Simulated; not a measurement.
# Sr2NiN2, HSE06: a self-consistent calculation at fixed positions

Program: an electronic-structure code (development build), plane waves with its own PAW datasets. The cell is a known structure type with other elements put in, at an estimated volume. It was generated, and needn't be a real material.

## Input

Lengths are in Å, energies in eV and positions fractional. Keys for the starting density, mixing and convergence are left out.

```yaml
crystal:
  lattice:
    - [0.0, 3.85128, 0.0]
    - [3.85128, 0.0, 0.0]
    - [1.92564, 1.92564, -6.458244]
  atoms:
    - { symbol: Sr, position: [0.3409, 0.3409, 0.3182] }
    - { symbol: Sr, position: [0.6591, 0.6591, 0.6818] }
    - { symbol: Ni, position: [0.0, 0.0, 0.0], spin: 2.0 }
    - { symbol: "N", position: [0.1449, 0.1449, 0.7102] }
    - { symbol: "N", position: [0.8551, 0.8551, 0.2898] }
kpoints:
  mp_grid: { grid: [5, 5, 3], shift: [0, 0, 0] }
magnetization:
  spin_polarized: true
scf:
  occupations: { method: fermi_dirac }
hamiltonian:
  pseudopotentials: { kind: paw }
  xc: hse06
basis:
  ecutwfc: 420
```

## Result

- Free energy: -13701.6712 eV per cell, -2740.3342 eV per atom (its zero depends on the PAW datasets)
- Energy extrapolated to zero smearing: -13701.6712 eV per cell
- Valence electrons: 48
- k-points at the start of the run: 24
- Spin: collinear
- Total spin moment of the cell: about 2.0 μB

Electrons near each atom are the smooth valence density's integral over a sphere (radii in Å: Sr 1.40, Ni 1.38, N 1.02). The spheres may overlap, only waves up to 11 Å⁻¹ are summed, and the values aren't ionic charges. The spin moments are the program's own, from other spheres that don't overlap.

| Atom | Electrons | Spin moment, μB |
|---|---|---|
| Sr 1 | 8.07 | 0.01 |
| Sr 2 | 8.07 | 0.01 |
| Ni 3 | 17.84 | 1.35 |
| N 4 | 4.76 | 0.25 |
| N 5 | 4.76 | 0.25 |

Long-wave Fourier components of the smooth valence density, as its integral over the cell times exp(-iG·r), in electrons:

| h k l | d, Å | Re | Im |
|---|---|---|---|
| 0 0 1 | 6.458 | 7.61 | 0.00 |
| 0 1 0 | 3.691 | 13.5 | 0.00 |
| 0 1 1 | 3.691 | 13.5 | 0.00 |
| 1 0 0 | 3.691 | 13.5 | 0.00 |
| 1 0 1 | 3.691 | 13.5 | 0.00 |
| 0 0 2 | 3.229 | 0.59 | 0.00 |
| 0 1 2 | 2.870 | 15.8 | 0.00 |
| 0 1 -1 | 2.870 | 15.8 | 0.00 |
| 1 0 2 | 2.870 | 15.8 | 0.00 |
| 1 0 -1 | 2.870 | 15.8 | 0.00 |
| 1 1 1 | 2.723 | 27.4 | 0.00 |
| 1 -1 0 | 2.723 | 27.4 | 0.00 |
| 1 1 0 | 2.509 | 7.62 | 0.00 |
| 1 1 2 | 2.509 | 7.62 | 0.00 |

This state isn't known to be the ground state.
